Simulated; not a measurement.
# Zr2Pd6Si5As, PBEsol: a self-consistent calculation at fixed positions

Program: an electronic-structure code (development build), plane waves with its own PAW datasets. The cell is a crystal's, with a point defect. It was generated, and needn't be a real material.

## Input

Lengths are in Å, energies in eV and positions fractional. Keys for the starting density, mixing and convergence are left out.

```yaml
crystal:
  lattice:
    - [3.989839, -0.032295, -0.017004]
    - [2.06078, -7.918188, -0.002882]
    - [0.031392, 0.005087, -7.21719]
  atoms:
    - { symbol: Zr, position: [0.043811, 0.990621, 0.766159] }
    - { symbol: Zr, position: [0.988167, 0.044519, 0.269071] }
    - { symbol: Pd, position: [0.177924, 0.665487, 0.452549] }
    - { symbol: Pd, position: [0.806451, 0.363126, 0.941396] }
    - { symbol: Pd, position: [0.821434, 0.350004, 0.56303] }
    - { symbol: Pd, position: [0.176384, 0.646768, 0.05026] }
    - { symbol: Pd, position: [0.643779, 0.661346, 0.755742] }
    - { symbol: Pd, position: [0.351196, 0.321714, 0.266022] }
    - { symbol: Si, position: [0.458926, 0.141179, 0.979676] }
    - { symbol: Si, position: [0.555976, 0.837099, 0.487441] }
    - { symbol: Si, position: [0.566947, 0.856473, 0.035306] }
    - { symbol: Si, position: [0.413629, 0.127808, 0.512249] }
    - { symbol: As, position: [0.289001, 0.479881, 0.748813] }
    - { symbol: Si, position: [0.765526, 0.50482, 0.225327] }
kpoints:
  mp_grid: { grid: [5, 3, 3], shift: [0.5, 0.5, 0.5] }
magnetization:
  spin_polarized: false
scf:
  occupations: { method: methfessel_paxton, width: 0.2501 }
  lower_state_search: "off"
hamiltonian:
  pseudopotentials: { kind: paw }
  xc: pbesol
basis:
  ecutwfc: 420
```

## Result

- Free energy: -57625.9778 eV per cell, -4116.1413 eV per atom (its zero depends on the PAW datasets)
- Energy extrapolated to zero smearing: -57625.9764 eV per cell
- Valence electrons: 167
- k-points at the start of the run: 23
- Spin: not polarised

Electrons near each atom are the smooth valence density's integral over a sphere (radii in Å: Zr 1.40, Pd 1.40, Si 1.40, As 1.40). The spheres may overlap, only waves up to 11 Å⁻¹ are summed, and the values aren't ionic charges.

| Atom | Electrons |
|---|---|
| Zr 1 | 9.97 |
| Zr 2 | 9.99 |
| Pd 3 | 17.40 |
| Pd 4 | 17.52 |
| Pd 5 | 17.39 |
| Pd 6 | 17.40 |
| Pd 7 | 17.65 |
| Pd 8 | 17.58 |
| Si 9 | 3.53 |
| Si 10 | 3.67 |
| Si 11 | 3.45 |
| Si 12 | 3.69 |
| As 13 | 14.44 |
| Si 14 | 3.47 |

Long-wave Fourier components of the smooth valence density, as its integral over the cell times exp(-iG·r), in electrons:

| h k l | d, Å | Re | Im |
|---|---|---|---|
| 0 1 0 | 7.901 | -43.8 | -2.83 |
| 0 0 1 | 7.217 | -0.89 | 12.8 |
| 0 1 -1 | 5.333 | 8.09 | 14.8 |
| 0 1 1 | 5.325 | -13.0 | -11.9 |
| 0 2 0 | 3.951 | -5.97 | -0.79 |
| 1 1 0 | 3.883 | 25.3 | 4.85 |
| 1 0 0 | 3.853 | 11.6 | -10.6 |
| 0 0 2 | 3.608 | -5.68 | 4.88 |
| 0 2 -1 | 3.468 | 6.79 | -14.4 |
| 0 2 1 | 3.463 | 4.15 | 11.9 |
| 1 1 1 | 3.431 | 25.2 | 3.47 |
| 1 0 1 | 3.411 | -22.0 | -0.32 |
| 1 1 -1 | 3.408 | -26.7 | -4.28 |
| 1 0 -1 | 3.387 | 20.7 | 5.51 |

This state isn't known to be the ground state.
